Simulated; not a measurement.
# Ba2Ti2O6, r2SCAN: a self-consistent calculation at fixed positions

Program: an electronic-structure code (development build), plane waves with its own PAW datasets. The cell matches entry 9016152 of the Crystallography Open Database, at 1.026 times its volume per atom.

## Input

Lengths are in Å, energies in eV and positions fractional. Keys for the starting density, mixing and convergence are left out.

```yaml
crystal:
  lattice:
    - [8.07604358, 0.0, 0.0]
    - [0.01148621, 4.03800162, 0.0]
    - [0.01148621, 0.01145595, 4.03799154]
  atoms:
    - { symbol: Ba, position: [0.0, 0.0, 0.0] }
    - { symbol: Ba, position: [0.5, 0.0, 0.0] }
    - { symbol: Ti, position: [0.24225, 0.4845, 0.4845] }
    - { symbol: Ti, position: [0.74225, 0.4845, 0.4845] }
    - { symbol: O, position: [0.2543, 0.5086, 0.0175] }
    - { symbol: O, position: [0.7543, 0.5086, 0.0175] }
    - { symbol: O, position: [0.00875, 0.5086, 0.5086] }
    - { symbol: O, position: [0.50875, 0.5086, 0.5086] }
    - { symbol: O, position: [0.2543, 0.0175, 0.5086] }
    - { symbol: O, position: [0.7543, 0.0175, 0.5086] }
kpoints:
  mp_grid: { grid: [3, 5, 5], shift: [0.5, 0.5, 0.5] }
magnetization:
  spin_polarized: true
scf:
  occupations: { method: methfessel_paxton, width: 0.0772 }
hamiltonian:
  pseudopotentials: { kind: paw }
  xc: r2scan
basis:
  ecutwfc: 500
```

## Result

- Free energy: -20367.6553 eV per cell, -2036.7655 eV per atom (its zero depends on the PAW datasets)
- Energy extrapolated to zero smearing: -20367.6553 eV per cell
- Valence electrons: 80
- k-points at the start of the run: 24
- Spin: collinear, with every site's spin moment under 0.01 μB

Electrons near each atom are the smooth valence density's integral over a sphere (radii in Å: Ba 1.40, Ti 1.40, O 0.95). The spheres may overlap, only waves up to 11 Å⁻¹ are summed, and the values aren't ionic charges.

| Atom | Electrons |
|---|---|
| Ba 1 | 7.42 |
| Ba 2 | 7.42 |
| Ti 3 | 11.75 |
| Ti 4 | 11.75 |
| O 5 | 5.74 |
| O 6 | 5.74 |
| O 7 | 5.74 |
| O 8 | 5.74 |
| O 9 | 5.74 |
| O 10 | 5.74 |

Long-wave Fourier components of the smooth valence density, as its integral over the cell times exp(-iG·r), in electrons:

| h k l | d, Å | Re | Im |
|---|---|---|---|
| 2 0 0 | 4.038 | -17.0 | -1.74 |
| 0 0 1 | 4.038 | -17.0 | -1.74 |
| 0 1 0 | 4.038 | -17.0 | -1.74 |
| 0 1 1 | 2.859 | 11.1 | 4.69 |
| 2 0 1 | 2.859 | 11.1 | 4.69 |
| 2 1 0 | 2.859 | 11.1 | 4.69 |
| 2 -1 0 | 2.851 | 11.1 | 0.00 |
| 2 0 -1 | 2.851 | 11.1 | 0.00 |
| 0 1 -1 | 2.851 | 11.1 | 0.00 |
| 2 1 1 | 2.338 | 14.4 | -8.24 |
| 2 -1 -1 | 2.329 | 14.4 | 2.75 |
| 2 1 -1 | 2.329 | 14.4 | -2.75 |
| 2 -1 1 | 2.329 | 14.4 | -2.75 |
| 4 0 0 | 2.019 | 29.7 | -0.87 |

This state isn't known to be the ground state.
